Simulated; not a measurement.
# O4Au4S4, r2SCAN: a self-consistent calculation at fixed positions

Program: an electronic-structure code (development build), plane waves with its own PAW datasets. The cell is a known structure type with other elements put in, then strained and with its atoms displaced. It was generated, and needn't be a real material.

## Input

Lengths are in Å, energies in eV and positions fractional. Keys for the starting density, mixing and convergence are left out.

```yaml
crystal:
  lattice:
    - [-4.36745, 4.386695, -0.008593]
    - [4.402267, 0.023911, 5.559054]
    - [4.400166, 4.419253, 0.02081]
  atoms:
    - { symbol: O, position: [0.485575, 0.966961, 0.765134] }
    - { symbol: O, position: [0.79315, 0.559469, 0.474286] }
    - { symbol: O, position: [0.529262, 0.035132, 0.216364] }
    - { symbol: O, position: [0.233665, 0.455596, 0.48023] }
    - { symbol: Au, position: [0.990552, 0.002896, 0.96694] }
    - { symbol: Au, position: [0.928336, 0.978107, 0.4979] }
    - { symbol: Au, position: [0.510491, 0.506328, 0.995502] }
    - { symbol: Au, position: [0.008497, 0.509054, 0.027845] }
    - { symbol: S, position: [0.380407, 0.243926, 0.460839] }
    - { symbol: S, position: [0.845207, 0.270395, 0.806342] }
    - { symbol: S, position: [0.586996, 0.771372, 0.596482] }
    - { symbol: S, position: [0.148185, 0.717019, 0.155031] }
kpoints:
  mp_grid: { grid: [4, 3, 4], shift: [0.5, 0.5, 0.5] }
magnetization:
  spin_polarized: false
scf:
  occupations: { method: fermi_dirac }
  lower_state_search: "off"
hamiltonian:
  pseudopotentials: { kind: paw }
  xc: r2scan
basis:
  ecutwfc: 500
```

## Result

- Free energy: -58527.9134 eV per cell, -4877.3261 eV per atom (its zero depends on the PAW datasets)
- Energy extrapolated to zero smearing: -58527.7792 eV per cell
- Valence electrons: 124
- k-points at the start of the run: 24
- Spin: not polarised

Electrons near each atom are the smooth valence density's integral over a sphere (radii in Å: O 0.95, Au 1.40, S 1.32). The spheres may overlap, only waves up to 11 Å⁻¹ are summed, and the values aren't ionic charges.

| Atom | Electrons |
|---|---|
| O 1 | 5.31 |
| O 2 | 5.30 |
| O 3 | 5.27 |
| O 4 | 5.34 |
| Au 5 | 17.82 |
| Au 6 | 18.33 |
| Au 7 | 17.82 |
| Au 8 | 18.33 |
| S 9 | 5.00 |
| S 10 | 5.05 |
| S 11 | 6.18 |
| S 12 | 6.02 |

Long-wave Fourier components of the smooth valence density, as its integral over the cell times exp(-iG·r), in electrons:

| h k l | d, Å | Re | Im |
|---|---|---|---|
| 0 1 0 | 5.544 | -0.47 | 3.85 |
| 0 1 1 | 5.451 | -19.3 | 7.62 |
| 0 0 1 | 5.420 | 18.5 | 1.25 |
| 1 -1 0 | 5.411 | 18.6 | 6.96 |
| 1 0 0 | 5.399 | 19.7 | 7.92 |
| 1 0 1 | 4.403 | -1.06 | -6.40 |
| 1 -1 -1 | 4.384 | -2.37 | -9.86 |
| 1 1 1 | 3.453 | 19.9 | -1.00 |
| 1 -2 -1 | 3.450 | -6.36 | -2.10 |
| 1 -1 1 | 3.443 | -13.1 | 1.35 |
| 1 0 -1 | 3.428 | 7.96 | -3.03 |
| 0 2 1 | 3.189 | 15.2 | -8.14 |
| 1 -2 0 | 3.177 | 14.6 | 5.19 |
| 0 1 -1 | 3.170 | -16.2 | -6.02 |

This state isn't known to be the ground state.
